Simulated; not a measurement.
# O16B8Li8, a composed functional: a self-consistent calculation at fixed positions

Program: an electronic-structure code (development build), plane waves with its own PAW datasets. The cell is a slab in vacuum. It was generated, and needn't be a real material.

## Input

Lengths are in Å, energies in eV and positions fractional. Keys for the starting density, mixing and convergence are left out.

```yaml
crystal:
  lattice:
    - [4.338999, 0.0, 0.0]
    - [-1.12459, -10.339846, 0.0]
    - [0.0, 0.0, 22.70019693]
  atoms:
    - { symbol: O, position: [0.401895, 0.155069, 0.47607586] }
    - { symbol: O, position: [0.365352, 0.602564, 0.62555391] }
    - { symbol: O, position: [0.855931, 0.054802, 0.4542076] }
    - { symbol: O, position: [0.824559, 0.531734, 0.59822462] }
    - { symbol: O, position: [0.639911, 0.319586, 0.3833427] }
    - { symbol: O, position: [0.609385, 0.812037, 0.51918748] }
    - { symbol: O, position: [0.16989, 0.401754, 0.41133871] }
    - { symbol: O, position: [0.144494, 0.873406, 0.54586845] }
    - { symbol: B, position: [0.689652, 0.143829, 0.48593197] }
    - { symbol: B, position: [0.696093, 0.619152, 0.6193349] }
    - { symbol: B, position: [0.143114, 0.055403, 0.44951023] }
    - { symbol: B, position: [0.176512, 0.535278, 0.59147262] }
    - { symbol: B, position: [0.333327, 0.316566, 0.37444609] }
    - { symbol: B, position: [0.301325, 0.78718, 0.51995052] }
    - { symbol: B, position: [0.813017, 0.40908, 0.41436868] }
    - { symbol: B, position: [0.800223, 0.881661, 0.55358755] }
    - { symbol: O, position: [0.79306, 0.768051, 0.3799008] }
    - { symbol: O, position: [0.819414, 0.236966, 0.52819056] }
    - { symbol: O, position: [0.292058, 0.980628, 0.40229696] }
    - { symbol: O, position: [0.313021, 0.448059, 0.5465548] }
    - { symbol: O, position: [0.22798, 0.713662, 0.47839666] }
    - { symbol: O, position: [0.216385, 0.186718, 0.61678278] }
    - { symbol: O, position: [0.753795, 0.494855, 0.45085125] }
    - { symbol: O, position: [0.740119, 0.970152, 0.60372812] }
    - { symbol: Li, position: [0.209288, 0.779493, 0.40378311] }
    - { symbol: Li, position: [0.185389, 0.265666, 0.53714422] }
    - { symbol: Li, position: [0.715077, 0.958881, 0.39253021] }
    - { symbol: Li, position: [0.728206, 0.41588, 0.53471187] }
    - { symbol: Li, position: [0.808046, 0.659352, 0.47021999] }
    - { symbol: Li, position: [0.800757, 0.120777, 0.60287636] }
    - { symbol: Li, position: [0.255956, 0.518176, 0.47091078] }
    - { symbol: Li, position: [0.260256, 0.982461, 0.60911501] }
kpoints:
  mp_grid: { grid: [4, 2, 1], shift: [0.5, 0.0, 0.0] }
magnetization:
  spin_polarized: false
scf:
  occupations: { method: gaussian, width: 0.1193 }
  lower_state_search: "off"
hamiltonian:
  pseudopotentials: { kind: paw }
  xc:
    exchange: { pbe: { weight: 1.0, kappa: 0.574, mu: 0.1358 } }
    correlation: { pbe: { weight: 1.0, beta: 0.0373 } }
efield:
  axis: 3
  dipole_correction: true
basis:
  ecutwfc: 420
```

## Result

- Free energy: -11856.5287 eV per cell, -370.5165 eV per atom (its zero depends on the PAW datasets)
- Energy extrapolated to zero smearing: -11856.3952 eV per cell
- Valence electrons: 144
- k-points at the start of the run: 4
- Spin: not polarised

Electrons near each atom are the smooth valence density's integral over a sphere (radii in Å: O 0.95, B 1.15, Li 1.40). The spheres may overlap, only waves up to 11 Å⁻¹ are summed, and the values aren't ionic charges.

| Atom | Electrons |
|---|---|
| O 1 | 5.99 |
| O 2 | 6.04 |
| O 3 | 6.13 |
| O 4 | 6.06 |
| O 5 | 6.06 |
| O 6 | 6.15 |
| O 7 | 5.84 |
| O 8 | 6.01 |
| B 9 | 5.29 |
| B 10 | 4.74 |
| B 11 | 4.84 |
| B 12 | 4.69 |
| B 13 | 3.95 |
| B 14 | 6.48 |
| B 15 | 5.43 |
| B 16 | 4.72 |
| O 17 | 5.39 |
| O 18 | 5.84 |
| O 19 | 5.68 |
| O 20 | 5.74 |
| O 21 | 6.04 |
| O 22 | 5.40 |
| O 23 | 5.97 |
| O 24 | 5.75 |
| Li 25 | 3.56 |
| Li 26 | 4.65 |
| Li 27 | 3.66 |
| Li 28 | 3.76 |
| Li 29 | 3.83 |
| Li 30 | 4.62 |
| Li 31 | 3.79 |
| Li 32 | 3.22 |

Long-wave Fourier components of the smooth valence density, as its integral over the cell times exp(-iG·r), in electrons:

| h k l | d, Å | Re | Im |
|---|---|---|---|
| 0 0 1 | 22.700 | -125 | 1.13 |
| 0 0 2 | 11.350 | 77.5 | -1.27 |
| 0 1 0 | 10.340 | -0.21 | -1.00 |
| 0 1 1 | 9.410 | -3.01 | -0.35 |
| 0 1 -1 | 9.410 | 2.32 | 2.10 |
| 0 1 2 | 7.644 | 5.63 | 1.16 |
| 0 1 -2 | 7.644 | -2.61 | -2.08 |
| 0 0 3 | 7.567 | -23.3 | 0.12 |
| 0 1 3 | 6.106 | -6.17 | -1.27 |
| 0 1 -3 | 6.106 | 1.72 | 0.64 |
| 0 0 4 | 5.675 | -15.6 | 1.71 |
| 0 2 0 | 5.170 | 6.68 | 3.96 |
| 0 2 1 | 5.041 | 7.12 | 2.55 |
| 0 2 -1 | 5.041 | -17.8 | -10.1 |

This state isn't known to be the ground state.
